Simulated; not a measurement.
# CCr, a composed functional: a self-consistent calculation at fixed positions

Program: an electronic-structure code (development build), plane waves with its own PAW datasets. The cell is a known structure type with other elements put in, then strained and with its atoms displaced. It was generated, and needn't be a real material.

## Input

Lengths are in Å, energies in eV and positions fractional. Keys for the starting density, mixing and convergence are left out.

```yaml
crystal:
  lattice:
    - [-0.02138, 2.055524, 2.044391]
    - [2.00494, 0.041363, 1.981648]
    - [2.022327, 2.010168, 0.023976]
  atoms:
    - { symbol: C, position: [0.965797, 0.97767, 0.041354] }
    - { symbol: Cr, position: [0.497423, 0.476619, 0.512974] }
kpoints:
  mp_grid: { grid: [5, 5, 5], shift: [0, 0, 0] }
magnetization:
  spin_polarized: false
scf:
  occupations: { method: gaussian, width: 0.0554 }
hamiltonian:
  pseudopotentials: { kind: paw }
  xc:
    exchange: pbe
    correlation: pbe
    exx: { coeff: 0.258, omega: 0.332 }
basis:
  ecutwfc: 420
```

## Result

The hybrid ran on the mesh above. Its free energy and density were then corrected to a 7×8×8 mesh, by adding the change that a PBE run showed between the two meshes.

- Free energy: -3626.0162 eV per cell, -1813.0081 eV per atom (its zero depends on the PAW datasets)
- Valence electrons: 18
- k-points at the start of the run: 63
- Spin: not polarised

Electrons near each atom are the smooth valence density's integral over a sphere (radii in Å: C 1.06, Cr 1.40). The spheres may overlap, only waves up to 11 Å⁻¹ are summed, and the values aren't ionic charges.

| Atom | Electrons |
|---|---|
| C 1 | 4.12 |
| Cr 2 | 14.68 |

Long-wave Fourier components of the smooth valence density, as its integral over the cell times exp(-iG·r), in electrons:

| h k l | d, Å | Re | Im |
|---|---|---|---|
| 1 0 0 | 2.374 | -6.09 | 0.27 |
| 1 1 1 | 2.340 | -5.97 | -0.46 |
| 0 0 1 | 2.303 | -5.96 | 0.17 |
| 0 1 0 | 2.276 | -5.81 | -0.87 |
| 0 1 1 | 2.024 | 7.87 | 0.28 |
| 1 0 1 | 2.011 | 7.75 | -0.48 |
| 1 1 0 | 1.999 | 7.54 | 1.48 |
| 2 1 1 | 1.449 | 4.48 | 0.54 |
| 1 0 -1 | 1.436 | 4.38 | 0.59 |
| 1 -1 0 | 1.427 | 4.36 | -0.49 |
| 1 1 2 | 1.425 | 4.38 | -0.07 |
| 1 2 1 | 1.409 | 4.15 | 0.97 |
| 0 1 -1 | 1.388 | 4.03 | 1.00 |
| 1 -1 -1 | 1.230 | -2.88 | 0.19 |

A later search on this cell and these settings reached a state 13 meV per atom lower, so the state above isn't the ground state.
